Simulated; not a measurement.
# As2I6, PBEsol: a self-consistent calculation at fixed positions

Program: an electronic-structure code (development build), plane waves with its own PAW datasets. The cell is a slab in vacuum. It was generated, and needn't be a real material.

## Input

Lengths are in Å, energies in eV and positions fractional. Keys for the starting density, mixing and convergence are left out.

```yaml
crystal:
  lattice:
    - [8.231522, 0.0, 0.0]
    - [-3.215654, -6.424137, 0.0]
    - [0.0, 0.0, 20.52192631]
  atoms:
    - { symbol: As, position: [0.431306, 0.469349, 0.54503579] }
    - { symbol: As, position: [0.327926, 0.931005, 0.43353727] }
    - { symbol: I, position: [0.003262, 0.413389, 0.62306354] }
    - { symbol: I, position: [0.167525, 0.511287, 0.41831648] }
    - { symbol: I, position: [0.100317, 0.986061, 0.51441687] }
    - { symbol: I, position: [0.722958, 0.961976, 0.37693646] }
    - { symbol: I, position: [0.554769, 0.847036, 0.5675747] }
    - { symbol: I, position: [0.672053, 0.442886, 0.47237676] }
kpoints:
  mp_grid: { grid: [3, 3, 1], shift: [0.5, 0.0, 0.0] }
magnetization:
  spin_polarized: false
scf:
  occupations: { method: fermi_dirac }
hamiltonian:
  pseudopotentials: { kind: paw }
  xc: pbesol
basis:
  ecutwfc: 420
```

## Result

- Free energy: -54217.6073 eV per cell, -6777.2009 eV per atom (its zero depends on the PAW datasets)
- Energy extrapolated to zero smearing: -54217.4711 eV per cell
- Valence electrons: 132
- k-points at the start of the run: 5
- Spin: not polarised

Electrons near each atom are the smooth valence density's integral over a sphere (radii in Å: As 1.40, I 1.40). The spheres may overlap, only waves up to 11 Å⁻¹ are summed, and the values aren't ionic charges.

| Atom | Electrons |
|---|---|
| As 1 | 13.76 |
| As 2 | 13.56 |
| I 3 | 14.97 |
| I 4 | 14.97 |
| I 5 | 14.99 |
| I 6 | 14.97 |
| I 7 | 15.05 |
| I 8 | 15.02 |

Long-wave Fourier components of the smooth valence density, as its integral over the cell times exp(-iG·r), in electrons:

| h k l | d, Å | Re | Im |
|---|---|---|---|
| 0 0 1 | 20.522 | -115 | -4.56 |
| 0 0 2 | 10.261 | 72.3 | 7.19 |
| 1 0 0 | 7.361 | -7.67 | -6.59 |
| 1 0 1 | 6.929 | 11.9 | 12.9 |
| 1 0 -1 | 6.929 | 7.77 | 3.92 |
| 0 0 3 | 6.841 | -25.1 | -6.82 |
| 1 -1 0 | 6.488 | -8.37 | 20.4 |
| 0 1 0 | 6.424 | -4.75 | 8.23 |
| 1 -1 1 | 6.186 | 2.49 | -10.1 |
| 1 -1 -1 | 6.186 | 4.04 | -13.1 |
| 0 1 1 | 6.131 | 9.72 | -20.9 |
| 0 1 -1 | 6.131 | -0.95 | 5.26 |
| 1 0 2 | 5.981 | -14.7 | -15.3 |
| 1 0 -2 | 5.981 | -13.5 | -8.35 |

This state isn't known to be the ground state.
